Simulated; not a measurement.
# Ge8Tb4Pt4, PBE: a self-consistent calculation at fixed positions

Program: an electronic-structure code (development build), plane waves with its own PAW datasets. The cell is strained, with displaced atoms. It was generated, and needn't be a real material.

## Input

Lengths are in Å, energies in eV and positions fractional. Keys for the starting density, mixing and convergence are left out.

```yaml
crystal:
  lattice:
    - [-0.0016, 0.00271, 8.7454]
    - [4.349249, 0.000322, -0.000795]
    - [2.176031, 8.183947, -4.37056]
  atoms:
    - { symbol: Ge, position: [0.585193, 0.420281, 0.173991] }
    - { symbol: Ge, position: [0.413462, 0.579921, 0.828513] }
    - { symbol: Ge, position: [0.64253, 0.19764, 0.59622] }
    - { symbol: Ge, position: [0.052265, 0.805126, 0.400103] }
    - { symbol: Ge, position: [0.341769, 0.801105, 0.401262] }
    - { symbol: Ge, position: [0.947036, 0.201105, 0.597905] }
    - { symbol: Tb, position: [0.257191, 0.993755, 0.006523] }
    - { symbol: Tb, position: [0.754604, 0.003004, 0.995516] }
    - { symbol: Pt, position: [0.409293, 0.341334, 0.305789] }
    - { symbol: Pt, position: [0.110801, 0.633732, 0.700982] }
    - { symbol: Pt, position: [0.595206, 0.643926, 0.703669] }
    - { symbol: Pt, position: [0.896308, 0.354087, 0.295781] }
    - { symbol: Ge, position: [0.069298, 0.419407, 0.147326] }
    - { symbol: Ge, position: [0.933521, 0.582546, 0.847163] }
    - { symbol: Tb, position: [0.696568, 0.804616, 0.389802] }
    - { symbol: Tb, position: [0.301487, 0.202354, 0.608557] }
kpoints:
  mp_grid: { grid: [3, 4, 3], shift: [0.0, 0.5, 0.5] }
magnetization:
  spin_polarized: false
scf:
  occupations: { method: fermi_dirac }
  lower_state_search: "off"
hamiltonian:
  pseudopotentials: { kind: paw }
  xc: pbe
basis:
  ecutwfc: 420
```

## Result

- Free energy: -124219.3773 eV per cell, -7763.7111 eV per atom (its zero depends on the PAW datasets)
- Energy extrapolated to zero smearing: -124217.7021 eV per cell
- Valence electrons: 260
- k-points at the start of the run: 18
- Spin: not polarised

Electrons near each atom are the smooth valence density's integral over a sphere (radii in Å: Ge 1.40, Tb 1.40, Pt 1.40). The spheres may overlap, only waves up to 11 Å⁻¹ are summed, and the values aren't ionic charges.

| Atom | Electrons |
|---|---|
| Ge 1 | 13.30 |
| Ge 2 | 13.36 |
| Ge 3 | 13.21 |
| Ge 4 | 13.21 |
| Ge 5 | 13.19 |
| Ge 6 | 13.14 |
| Tb 7 | 16.77 |
| Tb 8 | 16.77 |
| Pt 9 | 17.28 |
| Pt 10 | 17.31 |
| Pt 11 | 17.25 |
| Pt 12 | 17.27 |
| Ge 13 | 13.04 |
| Ge 14 | 13.02 |
| Tb 15 | 17.01 |
| Tb 16 | 17.01 |

Long-wave Fourier components of the smooth valence density, as its integral over the cell times exp(-iG·r), in electrons:

| h k l | d, Å | Re | Im |
|---|---|---|---|
| 0 0 1 | 8.185 | -27.7 | -0.28 |
| 1 0 0 | 7.716 | -2.52 | -1.25 |
| 1 0 -1 | 7.712 | -2.66 | 1.48 |
| 1 0 1 | 4.631 | 11.3 | 0.41 |
| 1 0 -2 | 4.628 | 10.5 | -0.20 |
| 2 0 -1 | 4.373 | -23.0 | 2.67 |
| 0 1 1 | 4.204 | -18.9 | -1.14 |
| 0 1 0 | 4.203 | -21.0 | -1.32 |
| 0 0 2 | 4.093 | -15.4 | 0.69 |
| 1 -1 -1 | 3.895 | 2.33 | 0.57 |
| 1 1 0 | 3.894 | -0.26 | 1.30 |
| 2 0 0 | 3.858 | 2.28 | 0.44 |
| 2 0 -2 | 3.856 | -0.94 | 2.35 |
| 1 -1 0 | 3.517 | -3.32 | -0.13 |

This state isn't known to be the ground state.
